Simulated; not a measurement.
# C31, r2SCAN: a self-consistent calculation at fixed positions

Program: an electronic-structure code (development build), plane waves with its own PAW datasets. The cell is a crystal's, with a point defect. It was generated, and needn't be a real material.

## Input

Lengths are in Å, energies in eV and positions fractional. Keys for the starting density, mixing and convergence are left out.

```yaml
crystal:
  lattice:
    - [-3.56647175, 3.56647175, 3.56647175]
    - [3.56647175, -3.56647175, 3.56647175]
    - [3.56647175, 3.56647175, -3.56647175]
  atoms:
    - { symbol: C, position: [0.0, 0.25, 0.75] }
    - { symbol: C, position: [0.0, 0.5, 0.5] }
    - { symbol: C, position: [0.0, 0.75, 0.25] }
    - { symbol: C, position: [0.25, 0.0, 0.75] }
    - { symbol: C, position: [0.25, 0.25, 0.5] }
    - { symbol: C, position: [0.25, 0.5, 0.25] }
    - { symbol: C, position: [0.25, 0.75, 0.0] }
    - { symbol: C, position: [0.5, 0.0, 0.5] }
    - { symbol: C, position: [0.5, 0.25, 0.25] }
    - { symbol: C, position: [0.5, 0.5, 0.0] }
    - { symbol: C, position: [0.5, 0.75, 0.75] }
    - { symbol: C, position: [0.75, 0.0, 0.25] }
    - { symbol: C, position: [0.75, 0.25, 0.0] }
    - { symbol: C, position: [0.75, 0.5, 0.75] }
    - { symbol: C, position: [0.75, 0.75, 0.5] }
    - { symbol: C, position: [0.247594302, 0.247594302, 0.247594302] }
    - { symbol: C, position: [0.25, 0.5, 0.0] }
    - { symbol: C, position: [0.25, 0.75, 0.75] }
    - { symbol: C, position: [0.25, 0.0, 0.5] }
    - { symbol: C, position: [0.5, 0.25, 0.0] }
    - { symbol: C, position: [0.5, 0.5, 0.75] }
    - { symbol: C, position: [0.5, 0.75, 0.5] }
    - { symbol: C, position: [0.5, 0.0, 0.25] }
    - { symbol: C, position: [0.75, 0.25, 0.75] }
    - { symbol: C, position: [0.75, 0.5, 0.5] }
    - { symbol: C, position: [0.75, 0.75, 0.25] }
    - { symbol: C, position: [0.752405698, 0.0, 0.0] }
    - { symbol: C, position: [0.0, 0.25, 0.5] }
    - { symbol: C, position: [0.0, 0.5, 0.25] }
    - { symbol: C, position: [0.0, 0.752405698, 0.0] }
    - { symbol: C, position: [0.0, 0.0, 0.752405698] }
kpoints:
  mp_grid: { grid: [4, 4, 4], shift: [0.5, 0.5, 0.5] }
magnetization:
  spin_polarized: true
  initial_magnetization: 3.0
scf:
  occupations: { method: fermi_dirac }
hamiltonian:
  pseudopotentials: { kind: paw }
  xc: r2scan
basis:
  ecutwfc: 500
total_charge: -1
```

## Result

- Free energy: -7777.1636 eV per cell, -250.8762 eV per atom (its zero depends on the PAW datasets)
- Energy extrapolated to zero smearing: -7777.1633 eV per cell
- Valence electrons: 125
- k-points at the start of the run: 6
- Spin: collinear
- Total spin moment of the cell: about -3.0 μB

Electrons near each atom are the smooth valence density's integral over a sphere (radii in Å: C 1.06). The spheres may overlap, only waves up to 11 Å⁻¹ are summed, and the values aren't ionic charges. The spin moments are the program's own, from other spheres that don't overlap.

| Atom | Electrons | Spin moment, μB |
|---|---|---|
| C 1 | 4.72 | 0.00 |
| C 2 | 4.74 | -0.01 |
| C 3 | 4.72 | 0.00 |
| C 4 | 4.72 | 0.00 |
| C 5 | 4.72 | 0.00 |
| C 6 | 4.72 | 0.00 |
| C 7 | 4.72 | 0.00 |
| C 8 | 4.74 | -0.01 |
| C 9 | 4.72 | 0.00 |
| C 10 | 4.74 | -0.01 |
| C 11 | 4.72 | 0.00 |
| C 12 | 4.72 | 0.00 |
| C 13 | 4.72 | 0.00 |
| C 14 | 4.72 | 0.00 |
| C 15 | 4.72 | 0.00 |
| C 16 | 4.37 | -0.34 |
| C 17 | 4.74 | -0.03 |
| C 18 | 4.74 | -0.03 |
| C 19 | 4.74 | -0.03 |
| C 20 | 4.74 | -0.03 |
| C 21 | 4.74 | -0.03 |
| C 22 | 4.74 | -0.03 |
| C 23 | 4.74 | -0.03 |
| C 24 | 4.74 | -0.03 |
| C 25 | 4.74 | -0.03 |
| C 26 | 4.74 | -0.03 |
| C 27 | 4.37 | -0.34 |
| C 28 | 4.74 | -0.03 |
| C 29 | 4.74 | -0.03 |
| C 30 | 4.37 | -0.34 |
| C 31 | 4.37 | -0.34 |

Long-wave Fourier components of the smooth valence density, as its integral over the cell times exp(-iG·r), in electrons:

| h k l | d, Å | Re | Im |
|---|---|---|---|
| 1 0 0 | 5.044 | -2.99 | 0.00 |
| 0 0 1 | 5.044 | -2.99 | 0.00 |
| 0 1 0 | 5.044 | -2.99 | 0.00 |
| 0 1 -1 | 5.044 | -2.99 | 0.00 |
| 1 0 -1 | 5.044 | -2.99 | 0.00 |
| 1 -1 0 | 5.044 | -2.99 | 0.00 |
| 1 1 -1 | 3.567 | -2.43 | 0.00 |
| 1 -1 1 | 3.567 | -2.43 | 0.00 |
| 1 -1 -1 | 3.567 | -2.43 | 0.00 |
| 0 1 -2 | 2.912 | -2.07 | -0.07 |
| 1 0 1 | 2.912 | -2.07 | -0.07 |
| 1 0 -2 | 2.912 | -2.07 | -0.07 |
| 1 1 0 | 2.912 | -2.07 | -0.07 |
| 1 1 -2 | 2.912 | -2.07 | -0.07 |

This state isn't known to be the ground state.
